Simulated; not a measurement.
# LaO3Co, r2SCAN +U: a self-consistent calculation at fixed positions

Program: an electronic-structure code (development build), plane waves with its own PAW datasets. The cell is a known structure type with other elements put in, then strained and with its atoms displaced. It was generated, and needn't be a real material.

## Input

Lengths are in Å, energies in eV and positions fractional. Keys for the starting density, mixing and convergence are left out.

```yaml
crystal:
  lattice:
    - [3.842584, -0.00051, -0.089049]
    - [-0.00051, 3.904705, -0.111585]
    - [-0.089049, -0.111585, 3.741721]
  atoms:
    - { symbol: La, position: [0.994591, 0.011027, 0.987256] }
    - { symbol: O, position: [0.492173, 0.502865, 0.998022] }
    - { symbol: O, position: [0.995229, 0.490649, 0.493685] }
    - { symbol: O, position: [0.49451, 0.988828, 0.501196] }
    - { symbol: Co, position: [0.498227, 0.492343, 0.481004] }
kpoints:
  mp_grid: { grid: [5, 5, 5], shift: [0.0, 0.0, 0.0] }
magnetization:
  spin_polarized: true
scf:
  occupations: { method: fermi_dirac }
hamiltonian:
  pseudopotentials: { kind: paw }
  xc: r2scan
  hubbard:
    projectors: all-electron-ortho-atomic
    sites: [{ species: Co, l: d, u_eff: 5.8 }]
basis:
  ecutwfc: 500
```

## Result

- Free energy: -13104.2735 eV per cell, -2620.8547 eV per atom (its zero depends on the PAW datasets)
- Energy extrapolated to zero smearing: -13104.2615 eV per cell
- Valence electrons: 46
- k-points at the start of the run: 63
- Spin: collinear
- Total spin moment of the cell: about 2.0 μB

Electrons near each atom are the smooth valence density's integral over a sphere (radii in Å: La 1.40, O 0.95, Co 1.39). The spheres may overlap, only waves up to 11 Å⁻¹ are summed, and the values aren't ionic charges. The spin moments are the program's own, from other spheres that don't overlap.

| Atom | Electrons | Spin moment, μB |
|---|---|---|
| La 1 | 8.10 | 0.01 |
| O 2 | 5.79 | -0.14 |
| O 3 | 5.76 | -0.11 |
| O 4 | 5.75 | -0.11 |
| Co 5 | 17.79 | 2.12 |

Eigenvalues of the Hubbard occupation matrices (spin up; spin down):

- Co 5 3d: 0.83 0.89 0.99 1.00 1.00; 0.07 0.15 0.18 0.99 0.99

Long-wave Fourier components of the smooth valence density, as the integral over the cell of the density times exp(-iG·r), in electrons:

| h k l | d, Å | Re | Im |
|---|---|---|---|
| 0 1 0 | 3.900 | -13.2 | -0.92 |
| 1 0 0 | 3.839 | -13.2 | -0.24 |
| 0 0 1 | 3.734 | -13.1 | -1.28 |
| 0 1 -1 | 2.779 | 11.0 | -1.50 |
| 1 0 -1 | 2.742 | 10.9 | -1.38 |
| 1 -1 0 | 2.739 | 10.8 | 0.47 |
| 1 1 0 | 2.733 | 10.9 | -0.11 |
| 0 1 1 | 2.622 | 10.3 | 2.13 |
| 1 0 1 | 2.616 | 10.3 | 1.42 |
| 1 1 -1 | 2.288 | 2.41 | 1.04 |
| 1 -1 1 | 2.216 | 2.12 | -0.33 |
| 1 -1 -1 | 2.201 | 2.16 | 1.52 |
| 1 1 1 | 2.131 | 1.80 | -0.82 |
| 0 2 0 | 1.950 | 19.3 | 1.38 |

This state isn't known to be the ground state.
